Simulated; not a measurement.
# Zn13Co, r2SCAN: a self-consistent calculation at fixed positions

Program: an electronic-structure code (development build), plane waves with its own PAW datasets. The cell is a slab in vacuum. It was generated, and needn't be a real material.

## Input

Lengths are in Å, energies in eV and positions fractional. Keys for the starting density, mixing and convergence are left out.

```yaml
crystal:
  lattice:
    - [5.087048, 0.0, 0.0]
    - [-0.824745, 6.557501, 0.0]
    - [0.0, 0.0, 21.80849574]
  atoms:
    - { symbol: Zn, position: [0.312134, 0.461643, 0.46546927] }
    - { symbol: Zn, position: [0.642898, 0.250568, 0.39565188] }
    - { symbol: Zn, position: [0.591655, 0.882127, 0.55481426] }
    - { symbol: Zn, position: [0.219132, 0.978749, 0.60655462] }
    - { symbol: Co, position: [0.382551, 0.053734, 0.49872656] }
    - { symbol: Zn, position: [0.754398, 0.515319, 0.50628688] }
    - { symbol: Zn, position: [0.215218, 0.026227, 0.40788091] }
    - { symbol: Zn, position: [0.059351, 0.776602, 0.4983948] }
    - { symbol: Zn, position: [0.695044, 0.25063, 0.59416403] }
    - { symbol: Zn, position: [0.250422, 0.393884, 0.56353052] }
    - { symbol: Zn, position: [0.617627, 0.87404, 0.44328335] }
    - { symbol: Zn, position: [0.861003, 0.607815, 0.38975636] }
    - { symbol: Zn, position: [0.898336, 0.634788, 0.61024364] }
    - { symbol: Zn, position: [0.989843, 0.124674, 0.50515339] }
kpoints:
  mp_grid: { grid: [4, 3, 1], shift: [0.5, 0.0, 0.0] }
magnetization:
  spin_polarized: false
scf:
  occupations: { method: fermi_dirac }
  lower_state_search: "off"
hamiltonian:
  pseudopotentials: { kind: paw }
  xc: r2scan
efield:
  axis: 3
  dipole_correction: true
basis:
  ecutwfc: 500
```

## Result

- Free energy: -48356.8360 eV per cell, -3454.0597 eV per atom (its zero depends on the PAW datasets)
- Energy extrapolated to zero smearing: -48356.7425 eV per cell
- Valence electrons: 173
- k-points at the start of the run: 6
- Spin: not polarised

Electrons near each atom are the smooth valence density's integral over a sphere (radii in Å: Zn 1.40, Co 1.39). The spheres may overlap, only waves up to 11 Å⁻¹ are summed, and the values aren't ionic charges.

| Atom | Electrons |
|---|---|
| Zn 1 | 11.39 |
| Zn 2 | 11.14 |
| Zn 3 | 11.77 |
| Zn 4 | 11.19 |
| Co 5 | 17.63 |
| Zn 6 | 11.57 |
| Zn 7 | 11.45 |
| Zn 8 | 11.74 |
| Zn 9 | 11.21 |
| Zn 10 | 11.36 |
| Zn 11 | 11.63 |
| Zn 12 | 11.12 |
| Zn 13 | 11.17 |
| Zn 14 | 11.80 |

Long-wave Fourier components of the smooth valence density, as its integral over the cell times exp(-iG·r), in electrons:

| h k l | d, Å | Re | Im |
|---|---|---|---|
| 0 0 1 | 21.808 | -154 | 2.79 |
| 0 0 2 | 10.904 | 107 | -4.58 |
| 0 0 3 | 7.269 | -49.5 | 4.84 |
| 0 1 0 | 6.558 | 16.0 | -2.48 |
| 0 1 1 | 6.280 | -16.2 | 2.50 |
| 0 1 -1 | 6.280 | -14.6 | 1.81 |
| 0 1 2 | 5.620 | 13.9 | -0.87 |
| 0 1 -2 | 5.620 | 13.5 | -1.39 |
| 0 0 4 | 5.452 | 4.15 | -3.64 |
| 1 0 0 | 5.047 | -2.06 | 1.33 |
| 1 0 1 | 4.917 | 6.66 | 5.11 |
| 1 0 -1 | 4.917 | -0.10 | -2.82 |
| 0 1 3 | 4.869 | -8.58 | -2.51 |
| 0 1 -3 | 4.869 | -13.1 | 1.30 |

This state isn't known to be the ground state.
